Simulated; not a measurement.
# VSb2O6, r2SCAN +U: a self-consistent calculation at fixed positions

Program: an electronic-structure code (development build), plane waves with its own PAW datasets. The cell is a known structure type with other elements put in, at an estimated volume. It was generated, and needn't be a real material.

## Input

Lengths are in Å, energies in eV and positions fractional. Keys for the starting density, mixing and convergence are left out.

```yaml
crystal:
  lattice:
    - [5.257087, 0.0, 0.0]
    - [-2.628538, 4.552768, 0.0]
    - [0.0, 0.0, 4.708073]
  atoms:
    - { symbol: V, position: [0.0, 0.0, 0.0] }
    - { symbol: Sb, position: [0.33333, 0.66667, 0.5] }
    - { symbol: Sb, position: [0.66667, 0.33333, 0.5] }
    - { symbol: O, position: [0.3565, 0.0, 0.2677] }
    - { symbol: O, position: [0.0, 0.3565, 0.2677] }
    - { symbol: O, position: [0.6435, 0.6435, 0.2677] }
    - { symbol: O, position: [0.0, 0.6435, 0.7323] }
    - { symbol: O, position: [0.6435, 0.0, 0.7323] }
    - { symbol: O, position: [0.3565, 0.3565, 0.7323] }
kpoints:
  mp_grid: { grid: [4, 4, 4], shift: [0.0, 0.0, 0.5] }
magnetization:
  spin_polarized: true
  magnetic_field: -27.27
scf:
  occupations: { method: fermi_dirac }
hamiltonian:
  pseudopotentials: { kind: paw }
  xc: r2scan
  hubbard:
    projectors: all-electron-ortho-atomic
    sites: [{ species: V, l: d, u_eff: 2.17 }]
basis:
  ecutwfc: 500
```

## Result

- Free energy: -19325.8434 eV per cell, -2147.3159 eV per atom (its zero depends on the PAW datasets)
- Energy extrapolated to zero smearing: -19325.8429 eV per cell
- Valence electrons: 79
- k-points at the start of the run: 10
- Spin: collinear
- Total spin moment of the cell: about -3.0 μB

Electrons near each atom are the smooth valence density's integral over a sphere (radii in Å: V 1.40, Sb 1.40, O 0.95). The spheres may overlap, only waves up to 11 Å⁻¹ are summed, and the values aren't ionic charges. The spin moments are the program's own, from other spheres that don't overlap.

| Atom | Electrons | Spin moment, μB |
|---|---|---|
| V 1 | 11.74 | -2.40 |
| Sb 2 | 13.75 | -0.01 |
| Sb 3 | 13.75 | -0.01 |
| O 4 | 5.77 | 0.00 |
| O 5 | 5.77 | 0.00 |
| O 6 | 5.77 | 0.00 |
| O 7 | 5.77 | 0.00 |
| O 8 | 5.77 | 0.00 |
| O 9 | 5.77 | 0.00 |

Eigenvalues of the Hubbard occupation matrices (spin up; spin down):

- V 1 3d: 0.02 0.02 0.03 0.09 0.09; 0.10 0.10 0.99 0.99 0.99

Long-wave Fourier components of the smooth valence density, as its integral over the cell times exp(-iG·r), in electrons:

| h k l | d, Å | Re | Im |
|---|---|---|---|
| 0 0 1 | 4.708 | -15.9 | 0.00 |
| 0 1 0 | 4.553 | -3.47 | 0.00 |
| 1 0 0 | 4.553 | -3.47 | 0.00 |
| 1 -1 0 | 4.553 | -3.47 | 0.00 |
| 0 1 1 | 3.273 | 18.2 | 0.00 |
| 0 1 -1 | 3.273 | 18.2 | 0.00 |
| 1 0 1 | 3.273 | 18.2 | 0.00 |
| 1 0 -1 | 3.273 | 18.2 | 0.00 |
| 1 -1 1 | 3.273 | 18.2 | 0.00 |
| 1 -1 -1 | 3.273 | 18.2 | 0.00 |
| 1 1 0 | 2.628 | 11.1 | 0.00 |
| 1 -2 0 | 2.628 | 11.1 | 0.00 |
| 2 -1 0 | 2.628 | 11.1 | 0.00 |
| 0 0 2 | 2.354 | -0.26 | 0.00 |

This state isn't known to be the ground state.
